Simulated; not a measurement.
# S2MoCr, a composed functional: a self-consistent calculation at fixed positions

Program: an electronic-structure code (development build), plane waves with its own PAW datasets. The cell is a known structure type with other elements put in, at an estimated volume. It was generated, and needn't be a real material.

## Input

Lengths are in Å, energies in eV and positions fractional. Keys for the starting density, mixing and convergence are left out.

```yaml
crystal:
  lattice:
    - [3.37702202, 0.0, 0.0]
    - [-1.68851101, 2.92458753, 0.0]
    - [-1.68851101, 0.97486284, 6.27619033]
  atoms:
    - { symbol: S, position: [0.264, 0.736, 0.792] }
    - { symbol: S, position: [0.736, 0.264, 0.208] }
    - { symbol: Mo, position: [0.5, 0.5, 0.5] }
    - { symbol: Cr, position: [0.0, 0.0, 0.0] }
kpoints:
  mp_grid: { grid: [6, 6, 3], shift: [0.5, 0.5, 0.0] }
magnetization:
  spin_polarized: false
scf:
  occupations: { method: fermi_dirac, width: 0.0118 }
  lower_state_search: "off"
hamiltonian:
  pseudopotentials: { kind: paw }
  xc: { exchange: { pbe: 0.43, rpbe: 0.57 }, correlation: lyp }
basis:
  ecutwfc: 420
```

## Result

- Free energy: -10147.8231 eV per cell, -2536.9558 eV per atom (its zero depends on the PAW datasets)
- Energy extrapolated to zero smearing: -10147.8208 eV per cell
- Valence electrons: 40
- k-points at the start of the run: 33
- Spin: not polarised

Electrons near each atom are the smooth valence density's integral over a sphere (radii in Å: S 1.32, Mo 1.40, Cr 1.40). The spheres may overlap, only waves up to 11 Å⁻¹ are summed, and the values aren't ionic charges.

| Atom | Electrons |
|---|---|
| S 1 | 5.63 |
| S 2 | 5.63 |
| Mo 3 | 12.39 |
| Cr 4 | 13.75 |

Long-wave Fourier components of the smooth valence density, as its integral over the cell times exp(-iG·r), in electrons:

| h k l | d, Å | Re | Im |
|---|---|---|---|
| 0 0 1 | 6.276 | 3.17 | 0.00 |
| 0 0 2 | 3.138 | 12.9 | 0.00 |
| 0 1 0 | 2.890 | 1.36 | 0.00 |
| 1 0 0 | 2.890 | 1.36 | 0.00 |
| 1 -1 -1 | 2.890 | 1.37 | 0.00 |
| 0 1 1 | 2.793 | 11.5 | 0.00 |
| 1 0 -1 | 2.793 | 11.5 | 0.00 |
| 1 -1 0 | 2.793 | 11.5 | 0.00 |
| 0 1 -1 | 2.484 | 17.6 | 0.00 |
| 1 0 1 | 2.484 | 17.6 | 0.00 |
| 1 -1 -2 | 2.484 | 17.6 | 0.00 |
| 0 1 2 | 2.310 | 0.84 | 0.00 |
| 1 0 -2 | 2.310 | 0.84 | 0.00 |
| 1 -1 1 | 2.310 | 0.84 | 0.00 |

This state isn't known to be the ground state.
